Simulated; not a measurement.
# K, HSE06: a self-consistent calculation at fixed positions

Program: an electronic-structure code (development build), plane waves with its own PAW datasets. The cell is a known structure type with other elements put in, then strained and with its atoms displaced. It was generated, and needn't be a real material.

## Input

Lengths are in Å, energies in eV and positions fractional. Keys for the starting density, mixing and convergence are left out.

```yaml
crystal:
  lattice:
    - [-2.523988, 2.557342, 2.57527]
    - [2.466498, -2.555185, 2.515622]
    - [2.52217, 2.553367, -2.573113]
  atoms:
    - { symbol: K, position: [0.967634, 0.942228, 0.002986] }
kpoints:
  mp_grid: { grid: [3, 3, 3], shift: [0, 0, 0] }
magnetization:
  spin_polarized: false
scf:
  occupations: { method: methfessel_paxton, width: 0.0661 }
hamiltonian:
  pseudopotentials: { kind: paw }
  xc: hse06
basis:
  ecutwfc: 420
```

## Result

The hybrid ran on the mesh above. Its free energy and density were then corrected to a 5×5×5 mesh, by adding the change that a PBE run showed between the two meshes.

- Free energy: -1538.6222 eV per cell, -1538.6222 eV per atom (its zero depends on the PAW datasets)
- Valence electrons: 9
- k-points at the start of the run: 14
- Spin: not polarised

Electrons near each atom are the smooth valence density's integral over a sphere (radii in Å: K 1.40). The spheres may overlap, only waves up to 11 Å⁻¹ are summed, and the values aren't ionic charges.

| Atom | Electrons |
|---|---|
| K 1 | 7.81 |

Long-wave Fourier components of the smooth valence density, as its integral over the cell times exp(-iG·r), in electrons:

| h k l | d, Å | Re | Im |
|---|---|---|---|
| 1 0 0 | 3.608 | 5.66 | 1.17 |
| 0 1 -1 | 3.605 | 5.36 | 2.15 |
| 1 0 -1 | 3.604 | 5.63 | 1.27 |
| 1 -1 0 | 3.571 | 5.66 | -0.91 |
| 0 0 1 | 3.568 | 5.73 | -0.11 |
| 0 1 0 | 3.522 | 5.31 | 2.02 |
| 1 -1 1 | 2.555 | 4.23 | -0.76 |
| 1 1 -1 | 2.545 | 3.56 | 2.36 |
| 1 -1 -1 | 2.494 | 4.13 | -0.59 |
| 2 0 -1 | 2.089 | 2.92 | 1.32 |
| 1 1 -2 | 2.087 | 2.63 | 1.82 |
| 2 -1 0 | 2.086 | 3.19 | 0.14 |
| 0 1 -2 | 2.083 | 2.94 | 1.24 |
| 1 0 1 | 2.068 | 3.09 | 0.58 |

This state isn't known to be the ground state.
